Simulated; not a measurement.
# Ru2PrGe2, PBE: a self-consistent calculation at fixed positions

Program: an electronic-structure code (development build), plane waves with its own PAW datasets. The cell is strained, with displaced atoms. It was generated, and needn't be a real material.

## Input

Lengths are in Å, energies in eV and positions fractional. Keys for the starting density, mixing and convergence are left out.

```yaml
crystal:
  lattice:
    - [0.014355, 4.246349, -0.126635]
    - [4.335196, 0.014355, 0.176087]
    - [1.967792, 2.279207, -5.283043]
  atoms:
    - { symbol: Ru, position: [0.645533, 0.225701, 0.530387], spin: 2.0 }
    - { symbol: Ru, position: [0.302523, 0.800714, 0.470797], spin: 2.0 }
    - { symbol: Pr, position: [0.982399, 0.983663, 0.001063], spin: 2.0 }
    - { symbol: Ge, position: [0.383057, 0.396203, 0.215882] }
    - { symbol: Ge, position: [0.639094, 0.635022, 0.718126] }
kpoints:
  mp_grid: { grid: [5, 5, 4], shift: [0.0, 0.0, 0.5] }
magnetization:
  spin_polarized: true
scf:
  occupations: { method: fermi_dirac }
hamiltonian:
  pseudopotentials: { kind: paw }
  xc: pbe
basis:
  ecutwfc: 420
```

## Result

- Free energy: -27283.9117 eV per cell, -5456.7823 eV per atom (its zero depends on the PAW datasets)
- Energy extrapolated to zero smearing: -27283.7867 eV per cell
- Valence electrons: 73
- k-points at the start of the run: 50
- Spin: collinear
- Total spin moment of the cell: about 2.1 μB

Electrons near each atom are the smooth valence density's integral over a sphere (radii in Å: Ru 1.40, Pr 1.40, Ge 1.40). The spheres may overlap, only waves up to 11 Å⁻¹ are summed, and the values aren't ionic charges. The spin moments are the program's own, from other spheres that don't overlap.

| Atom | Electrons | Spin moment, μB |
|---|---|---|
| Ru 1 | 15.25 | -0.08 |
| Ru 2 | 15.26 | -0.07 |
| Pr 3 | 10.42 | 2.07 |
| Ge 4 | 13.16 | 0.00 |
| Ge 5 | 13.39 | 0.00 |

Long-wave Fourier components of the smooth valence density, as its integral over the cell times exp(-iG·r), in electrons:

| h k l | d, Å | Re | Im |
|---|---|---|---|
| 0 0 1 | 5.288 | -16.8 | 0.08 |
| 0 1 0 | 4.120 | -2.73 | 1.96 |
| 1 0 1 | 4.018 | -1.09 | -0.26 |
| 0 1 1 | 3.896 | -8.53 | -0.80 |
| 1 0 0 | 3.859 | -18.6 | 0.08 |
| 1 1 1 | 3.043 | 8.34 | 0.67 |
| 1 -1 0 | 3.013 | 6.76 | -4.00 |
| 0 1 -1 | 2.846 | 9.71 | -2.64 |
| 1 0 2 | 2.792 | 14.8 | 4.45 |
| 1 -1 1 | 2.734 | 23.0 | 4.49 |
| 1 1 0 | 2.654 | 17.4 | 1.93 |
| 0 0 2 | 2.644 | 3.78 | -7.45 |
| 1 0 -1 | 2.637 | 27.3 | -1.18 |
| 0 1 2 | 2.632 | 14.4 | 4.64 |

This state isn't known to be the ground state. An open f shell has many self-consistent states, and a run often ends in a higher one.
